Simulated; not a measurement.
# K2Yb2S4, r2SCAN: a self-consistent calculation at fixed positions

Program: an electronic-structure code (development build), plane waves with its own PAW datasets. The cell is strained, with displaced atoms. It was generated, and needn't be a real material.

## Input

Lengths are in Å, energies in eV and positions fractional. Keys for the starting density, mixing and convergence are left out.

```yaml
crystal:
  lattice:
    - [5.994929, 3.352035, -0.168878]
    - [-2.041943, 3.427609, -0.039716]
    - [1.879792, 0.964762, 7.397753]
  atoms:
    - { symbol: K, position: [0.030982, 0.085484, 0.992691] }
    - { symbol: K, position: [0.481103, 0.550428, 0.999174] }
    - { symbol: Yb, position: [0.011941, 0.512604, 0.49798] }
    - { symbol: Yb, position: [0.512796, 0.021071, 0.471236] }
    - { symbol: S, position: [0.225159, 0.485048, 0.695525] }
    - { symbol: S, position: [0.759194, 0.023292, 0.698994] }
    - { symbol: S, position: [0.261035, 0.986602, 0.315711] }
    - { symbol: S, position: [0.717433, 0.459162, 0.305261] }
kpoints:
  mp_grid: { grid: [3, 5, 3], shift: [0.0, 0.0, 0.0] }
magnetization:
  spin_polarized: false
scf:
  occupations: { method: fermi_dirac, width: 0.0156 }
  lower_state_search: standard
hamiltonian:
  pseudopotentials: { kind: paw }
  xc: r2scan
total_charge: 2
basis:
  ecutwfc: 500
```

## Result

- Free energy: -34345.1913 eV per cell, -4293.1489 eV per atom (its zero depends on the PAW datasets)
- Energy extrapolated to zero smearing: -34345.1871 eV per cell
- Valence electrons: 88
- k-points at the start of the run: 23
- Spin: not polarised

Electrons near each atom are the smooth valence density's integral over a sphere (radii in Å: K 1.40, Yb 1.40, S 1.32). The spheres may overlap, only waves up to 11 Å⁻¹ are summed, and the values aren't ionic charges.

| Atom | Electrons |
|---|---|
| K 1 | 7.82 |
| K 2 | 7.80 |
| Yb 3 | 21.95 |
| Yb 4 | 22.08 |
| S 5 | 5.22 |
| S 6 | 5.10 |
| S 7 | 5.34 |
| S 8 | 5.28 |

Long-wave Fourier components of the smooth valence density, as its integral over the cell times exp(-iG·r), in electrons:

| h k l | d, Å | Re | Im |
|---|---|---|---|
| 0 0 1 | 7.446 | -35.4 | -3.66 |
| 1 0 0 | 6.649 | -0.41 | -2.30 |
| 1 0 1 | 5.722 | 0.01 | 4.11 |
| 1 0 -1 | 4.439 | -0.59 | -7.23 |
| 0 1 0 | 3.988 | -0.60 | -3.84 |
| 0 0 2 | 3.723 | 36.4 | 8.08 |
| 1 0 2 | 3.663 | 1.11 | -8.87 |
| 0 1 -1 | 3.546 | -0.22 | 3.04 |
| 0 1 1 | 3.485 | -0.37 | -2.61 |
| 1 -1 0 | 3.452 | -25.8 | 3.25 |
| 1 1 0 | 3.388 | -23.2 | 1.64 |
| 2 0 1 | 3.365 | -19.7 | 1.85 |
| 1 -1 1 | 3.325 | 33.1 | 9.17 |
| 2 0 0 | 3.325 | 32.7 | -7.57 |

This state isn't known to be the ground state.
